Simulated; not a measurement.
# TbZn, a composed functional: a self-consistent calculation at fixed positions

Program: an electronic-structure code (development build), plane waves with its own PAW datasets. The cell is a known structure type with other elements put in, at an estimated volume. It was generated, and needn't be a real material.

## Input

Lengths are in Å, energies in eV and positions fractional. Keys for the starting density, mixing and convergence are left out.

```yaml
crystal:
  lattice:
    - [3.555045, 0.0, 0.0]
    - [0.0, 3.555045, 0.0]
    - [0.0, 0.0, 3.555045]
  atoms:
    - { symbol: Tb, position: [0.0, 0.0, 0.0] }
    - { symbol: Zn, position: [0.5, 0.5, 0.5] }
kpoints:
  mp_grid: { grid: [3, 3, 3], shift: [0, 0, 0] }
magnetization:
  spin_polarized: false
scf:
  occupations: { method: fermi_dirac }
hamiltonian:
  pseudopotentials: { kind: paw }
  xc:
    exchange: pbe
    correlation: pbe
    exx: { coeff: 0.391, omega: 0.225 }
basis:
  ecutwfc: 420
```

## Result

The hybrid ran on the mesh above. Its free energy and density were then corrected to a 5×5×5 mesh, by adding the change that a PBE run showed between the two meshes.

- Free energy: -13259.0370 eV per cell, -6629.5185 eV per atom (its zero depends on the PAW datasets)
- Valence electrons: 31
- Spin: not polarised

Electrons near each atom are the smooth valence density's integral over a sphere (radii in Å: Tb 1.40, Zn 1.40). The spheres may overlap, only waves up to 11 Å⁻¹ are summed, and the values aren't ionic charges.

| Atom | Electrons |
|---|---|
| Tb 1 | 16.71 |
| Zn 2 | 11.32 |

Long-wave Fourier components of the smooth valence density, as its integral over the cell times exp(-iG·r), in electrons:

| h k l | d, Å | Re | Im |
|---|---|---|---|
| 0 0 1 | 3.555 | 3.59 | 0.00 |
| 0 1 0 | 3.555 | 3.59 | 0.00 |
| 1 0 0 | 3.555 | 3.59 | 0.00 |
| 0 1 1 | 2.514 | 17.4 | 0.00 |
| 0 1 -1 | 2.514 | 17.4 | 0.00 |
| 1 0 1 | 2.514 | 17.4 | 0.00 |
| 1 0 -1 | 2.514 | 17.4 | 0.00 |
| 1 1 0 | 2.514 | 17.4 | 0.00 |
| 1 -1 0 | 2.514 | 17.4 | 0.00 |
| 1 1 1 | 2.053 | 1.49 | 0.00 |
| 1 1 -1 | 2.053 | 1.49 | 0.00 |
| 1 -1 1 | 2.053 | 1.49 | 0.00 |
| 1 -1 -1 | 2.053 | 1.49 | 0.00 |
| 0 0 2 | 1.778 | 12.2 | 0.00 |

A later search on this cell and these settings reached a lower state, so the state above isn't the ground state.
